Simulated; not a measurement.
# Na2Sb2O6, PBE: a self-consistent calculation at fixed positions

Program: an electronic-structure code (development build), plane waves with its own PAW datasets. The cell is strained, with displaced atoms. It was generated, and needn't be a real material.

## Input

Lengths are in Å, energies in eV and positions fractional. Keys for the starting density, mixing and convergence are left out.

```yaml
crystal:
  lattice:
    - [2.591255, 4.483521, 0.012318]
    - [-2.615939, 4.497772, -0.01285]
    - [0.033441, -2.994069, 5.208653]
  atoms:
    - { symbol: Na, position: [0.64719, 0.622537, 0.925369] }
    - { symbol: Na, position: [0.360854, 0.355731, 0.066915] }
    - { symbol: Sb, position: [0.853121, 0.853247, 0.51593] }
    - { symbol: Sb, position: [0.169525, 0.176807, 0.519129] }
    - { symbol: O, position: [0.819296, 0.060926, 0.320323] }
    - { symbol: O, position: [0.44816, 0.802465, 0.281719] }
    - { symbol: O, position: [0.003013, 0.429789, 0.294118] }
    - { symbol: O, position: [0.218178, 0.936892, 0.734778] }
    - { symbol: O, position: [0.535128, 0.193489, 0.70842] }
    - { symbol: O, position: [0.95886, 0.553627, 0.71443] }
kpoints:
  mp_grid: { grid: [4, 4, 4], shift: [0.5, 0.5, 0.5] }
magnetization:
  spin_polarized: false
scf:
  occupations: { method: fermi_dirac }
  lower_state_search: "off"
hamiltonian:
  pseudopotentials: { kind: paw }
  xc: pbe
basis:
  ecutwfc: 420
```

## Result

- Free energy: -19344.7877 eV per cell, -1934.4788 eV per atom (its zero depends on the PAW datasets)
- Energy extrapolated to zero smearing: -19344.7877 eV per cell
- Valence electrons: 84
- k-points at the start of the run: 32
- Spin: not polarised

Electrons near each atom are the smooth valence density's integral over a sphere (radii in Å: Na 1.40, Sb 1.40, O 0.95). The spheres may overlap, only waves up to 11 Å⁻¹ are summed, and the values aren't ionic charges.

| Atom | Electrons |
|---|---|
| Na 1 | 8.54 |
| Na 2 | 8.45 |
| Sb 3 | 14.25 |
| Sb 4 | 14.76 |
| O 5 | 5.90 |
| O 6 | 5.72 |
| O 7 | 5.83 |
| O 8 | 5.80 |
| O 9 | 5.93 |
| O 10 | 5.86 |

Long-wave Fourier components of the smooth valence density, as the integral over the cell of the density times exp(-iG·r), in electrons:

| h k l | d, Å | Re | Im |
|---|---|---|---|
| 0 0 1 | 5.208 | -17.6 | 3.40 |
| 1 0 0 | 4.328 | 6.06 | -0.32 |
| 0 1 0 | 4.328 | 4.93 | -2.12 |
| 1 1 -1 | 4.316 | 6.43 | 0.13 |
| 0 1 -1 | 3.924 | -18.1 | 0.57 |
| 1 1 0 | 3.893 | -15.0 | -1.25 |
| 1 0 -1 | 3.881 | -21.1 | -0.96 |
| 1 0 1 | 2.960 | -17.6 | -0.83 |
| 1 1 -2 | 2.947 | -16.9 | 0.75 |
| 0 1 1 | 2.942 | -20.0 | 1.86 |
| 0 0 2 | 2.604 | 2.09 | -0.70 |
| 1 -1 0 | 2.603 | 15.6 | -1.45 |
| 1 2 -1 | 2.602 | 17.4 | -3.16 |
| 2 1 -1 | 2.589 | 17.3 | -1.44 |

This state isn't known to be the ground state.
